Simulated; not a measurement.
# Ga9Ru3Cr3, r2SCAN: a self-consistent calculation at fixed positions

Program: an electronic-structure code (development build), plane waves with its own PAW datasets. The cell is a slab in vacuum. It was generated, and needn't be a real material.

## Input

Lengths are in Å, energies in eV and positions fractional. Keys for the starting density, mixing and convergence are left out.

```yaml
crystal:
  lattice:
    - [6.077776, 0.0, 0.0]
    - [0.097635, -6.03727, 0.0]
    - [0.0, 0.0, 21.75197128]
  atoms:
    - { symbol: Ga, position: [0.475217, 0.500974, 0.60923082] }
    - { symbol: Ga, position: [0.238552, 0.260446, 0.52533524] }
    - { symbol: Ga, position: [0.212594, 0.780388, 0.51588365] }
    - { symbol: Ga, position: [0.715579, 0.707657, 0.52741127] }
    - { symbol: Ga, position: [0.779551, 0.212472, 0.53119947] }
    - { symbol: Ga, position: [0.767338, 0.225225, 0.39650267] }
    - { symbol: Ga, position: [0.834738, 0.785519, 0.40153759] }
    - { symbol: Ga, position: [0.201095, 0.753903, 0.40936049] }
    - { symbol: Ga, position: [0.205713, 0.202909, 0.39076918] }
    - { symbol: Ru, position: [0.033459, 0.504923, 0.45524808] }
    - { symbol: Ru, position: [0.566486, 0.999655, 0.45371232] }
    - { symbol: Ru, position: [0.989733, 0.95626, 0.59929881] }
    - { symbol: Cr, position: [0.483004, 0.945541, 0.60336975] }
    - { symbol: Cr, position: [0.997841, 0.412215, 0.5996225] }
    - { symbol: Cr, position: [0.51996, 0.475189, 0.45335083] }
kpoints:
  mp_grid: { grid: [3, 3, 1], shift: [0.0, 0.5, 0.0] }
magnetization:
  spin_polarized: false
scf:
  occupations: { method: methfessel_paxton, width: 0.0277 }
  lower_state_search: "off"
hamiltonian:
  pseudopotentials: { kind: paw }
  xc: r2scan
efield:
  axis: 3
  dipole_correction: true
basis:
  ecutwfc: 500
```

## Result

- Free energy: -61918.6955 eV per cell, -4127.9130 eV per atom (its zero depends on the PAW datasets)
- Energy extrapolated to zero smearing: -61918.6956 eV per cell
- Valence electrons: 207
- k-points at the start of the run: 5
- Spin: not polarised

Electrons near each atom are the smooth valence density's integral over a sphere (radii in Å: Ga 1.40, Ru 1.40, Cr 1.40). The spheres may overlap, only waves up to 11 Å⁻¹ are summed, and the values aren't ionic charges.

| Atom | Electrons |
|---|---|
| Ga 1 | 11.83 |
| Ga 2 | 12.25 |
| Ga 3 | 12.35 |
| Ga 4 | 12.29 |
| Ga 5 | 12.34 |
| Ga 6 | 12.33 |
| Ga 7 | 12.39 |
| Ga 8 | 12.82 |
| Ga 9 | 11.91 |
| Ru 10 | 15.74 |
| Ru 11 | 15.36 |
| Ru 12 | 14.95 |
| Cr 13 | 12.88 |
| Cr 14 | 13.08 |
| Cr 15 | 13.25 |

Long-wave Fourier components of the smooth valence density, as its integral over the cell times exp(-iG·r), in electrons:

| h k l | d, Å | Re | Im |
|---|---|---|---|
| 0 0 1 | 21.752 | -181 | -1.34 |
| 0 0 2 | 10.876 | 115 | 3.63 |
| 0 0 3 | 7.251 | -36.4 | -6.75 |
| 1 0 0 | 6.077 | 8.12 | 1.50 |
| 0 1 0 | 6.037 | -0.21 | 0.16 |
| 1 0 1 | 5.853 | -4.95 | -5.21 |
| 1 0 -1 | 5.853 | -7.18 | 1.90 |
| 0 1 1 | 5.817 | 0.14 | -0.91 |
| 0 1 -1 | 5.817 | 3.24 | -0.92 |
| 0 0 4 | 5.438 | -25.6 | 9.28 |
| 1 0 2 | 5.305 | -0.90 | 5.74 |
| 1 0 -2 | 5.305 | 2.42 | -2.02 |
| 0 1 2 | 5.279 | -4.26 | 1.10 |
| 0 1 -2 | 5.279 | -6.35 | 4.05 |

This state isn't known to be the ground state.
